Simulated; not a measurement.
# F12Ag2V2, a composed functional: a self-consistent calculation at fixed positions

Program: an electronic-structure code (development build), plane waves with its own PAW datasets. The cell is a known structure type with other elements put in, then strained and with its atoms displaced. It was generated, and needn't be a real material.

## Input

Lengths are in Å, energies in eV and positions fractional. Keys for the starting density, mixing and convergence are left out.

```yaml
crystal:
  lattice:
    - [2.389059, 4.476246, 0.125998]
    - [-5.047772, 0.039687, 0.001537]
    - [-2.270193, -1.018132, 9.881224]
  atoms:
    - { symbol: F, position: [0.364681, 0.945672, 0.144964] }
    - { symbol: F, position: [0.650035, 0.065522, 0.863187] }
    - { symbol: F, position: [0.035441, 0.476825, 0.364173] }
    - { symbol: F, position: [0.957993, 0.525092, 0.638438] }
    - { symbol: Ag, position: [0.520368, 0.512373, 0.493577] }
    - { symbol: F, position: [0.766094, 0.888786, 0.369723] }
    - { symbol: F, position: [0.249987, 0.125486, 0.632446] }
    - { symbol: Ag, position: [0.007701, 0.998425, 0.99491] }
    - { symbol: F, position: [0.443225, 0.176307, 0.365546] }
    - { symbol: F, position: [0.561795, 0.817215, 0.634148] }
    - { symbol: F, position: [0.988105, 0.284811, 0.120551] }
    - { symbol: F, position: [0.020644, 0.745245, 0.865161] }
    - { symbol: F, position: [0.661295, 0.554017, 0.135052] }
    - { symbol: F, position: [0.357359, 0.458511, 0.855689] }
    - { symbol: V, position: [0.695601, 0.215829, 0.240246] }
    - { symbol: V, position: [0.285468, 0.771749, 0.759077] }
kpoints:
  mp_grid: { grid: [4, 4, 2], shift: [0.5, 0.5, 0.0] }
magnetization:
  spin_polarized: false
scf:
  occupations: { method: fermi_dirac, width: 0.0333 }
  lower_state_search: "off"
hamiltonian:
  pseudopotentials: { kind: paw }
  xc: { exchange: r2scan, correlation: pbe }
basis:
  ecutwfc: 500
```

## Result

- Free energy: -30760.2019 eV per cell, -1922.5126 eV per atom (its zero depends on the PAW datasets)
- Energy extrapolated to zero smearing: -30760.2005 eV per cell
- Valence electrons: 148
- k-points at the start of the run: 16
- Spin: not polarised

Electrons near each atom are the smooth valence density's integral over a sphere (radii in Å: F 0.96, Ag 1.40, V 1.40). The spheres may overlap, only waves up to 11 Å⁻¹ are summed, and the values aren't ionic charges.

| Atom | Electrons |
|---|---|
| F 1 | 6.70 |
| F 2 | 6.68 |
| F 3 | 6.65 |
| F 4 | 6.66 |
| Ag 5 | 17.90 |
| F 6 | 6.72 |
| F 7 | 6.69 |
| Ag 8 | 17.92 |
| F 9 | 6.70 |
| F 10 | 6.69 |
| F 11 | 6.71 |
| F 12 | 6.76 |
| F 13 | 6.69 |
| F 14 | 6.70 |
| V 15 | 12.80 |
| V 16 | 12.87 |

Long-wave Fourier components of the smooth valence density, as its integral over the cell times exp(-iG·r), in electrons:

| h k l | d, Å | Re | Im |
|---|---|---|---|
| 0 0 1 | 9.906 | 0.96 | 0.44 |
| 0 0 2 | 4.953 | 1.47 | 2.17 |
| 1 0 0 | 4.484 | -6.75 | 1.79 |
| 0 1 0 | 4.411 | 3.80 | 1.39 |
| 0 1 1 | 4.302 | 2.25 | -1.13 |
| 1 -1 -1 | 4.245 | 1.68 | -1.07 |
| 1 -1 0 | 4.215 | 3.65 | -2.54 |
| 1 0 -1 | 4.207 | 4.93 | -4.13 |
| 1 0 1 | 3.973 | 49.9 | -0.20 |
| 0 1 -1 | 3.803 | 49.8 | -1.29 |
| 1 -1 -2 | 3.649 | 49.9 | -2.27 |
| 0 1 2 | 3.602 | -4.28 | 1.42 |
| 1 -1 1 | 3.593 | -4.43 | 1.31 |
| 1 0 -2 | 3.458 | 7.97 | 2.10 |

This state isn't known to be the ground state.
